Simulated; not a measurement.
# Te2Zn2, a composed functional: a self-consistent calculation at fixed positions

Program: an electronic-structure code (development build), plane waves with its own PAW datasets. The cell is strained, with displaced atoms. It was generated, and needn't be a real material.

## Input

Lengths are in Å, energies in eV and positions fractional. Keys for the starting density, mixing and convergence are left out.

```yaml
crystal:
  lattice:
    - [-3.050764, 0.076705, 3.115453]
    - [2.993222, 0.073095, 3.057911]
    - [-0.00361, 5.792916, 0.1498]
  atoms:
    - { symbol: Te, position: [0.985746, 0.998447, 0.98473] }
    - { symbol: Te, position: [0.489313, 0.48628, 0.520002] }
    - { symbol: Zn, position: [0.001641, 0.976322, 0.499963] }
    - { symbol: Zn, position: [0.511512, 0.518053, 0.982993] }
kpoints:
  mp_grid: { grid: [3, 3, 2], shift: [0, 0, 0] }
magnetization:
  spin_polarized: false
scf:
  occupations: { method: fermi_dirac }
hamiltonian:
  pseudopotentials: { kind: paw }
  xc:
    exchange: hjs_pbesol
    correlation: pbesol
    exx: { coeff: 0.19, omega: 0.254 }
basis:
  ecutwfc: 420
```

## Result

The hybrid ran on the mesh above. Its free energy and density were then corrected to a 4×4×3 mesh, by adding the change that a PBEsol run showed between the two meshes.

- Free energy: -20420.3780 eV per cell, -5105.0945 eV per atom (its zero depends on the PAW datasets)
- Valence electrons: 56
- k-points at the start of the run: 10
- Spin: not polarised

Electrons near each atom are the smooth valence density's integral over a sphere (radii in Å: Te 1.40, Zn 1.40). The spheres may overlap, only waves up to 11 Å⁻¹ are summed, and the values aren't ionic charges.

| Atom | Electrons |
|---|---|
| Te 1 | 14.04 |
| Te 2 | 14.08 |
| Zn 3 | 10.88 |
| Zn 4 | 10.91 |

Long-wave Fourier components of the smooth valence density, as the integral over the cell of the density times exp(-iG·r), in electrons:

| h k l | d, Å | Re | Im |
|---|---|---|---|
| 0 0 1 | 5.788 | -0.02 | 4.14 |
| 1 0 0 | 4.357 | 0.00 | 0.89 |
| 0 1 0 | 4.276 | 0.00 | 1.66 |
| 1 0 1 | 3.542 | 3.04 | 1.14 |
| 0 1 1 | 3.497 | 3.17 | -0.59 |
| 1 0 -1 | 3.423 | 2.92 | 3.66 |
| 0 1 -1 | 3.384 | 2.94 | 1.93 |
| 1 1 0 | 3.083 | 35.7 | 2.00 |
| 1 -1 0 | 3.022 | 35.5 | -0.43 |
| 0 0 2 | 2.894 | 33.9 | 1.24 |
| 1 1 1 | 2.780 | -0.12 | -0.25 |
| 1 -1 1 | 2.679 | -0.03 | 5.16 |
| 1 -1 -1 | 2.678 | 0.13 | -0.36 |
| 1 1 -1 | 2.666 | 0.07 | -5.70 |

This state isn't known to be the ground state.
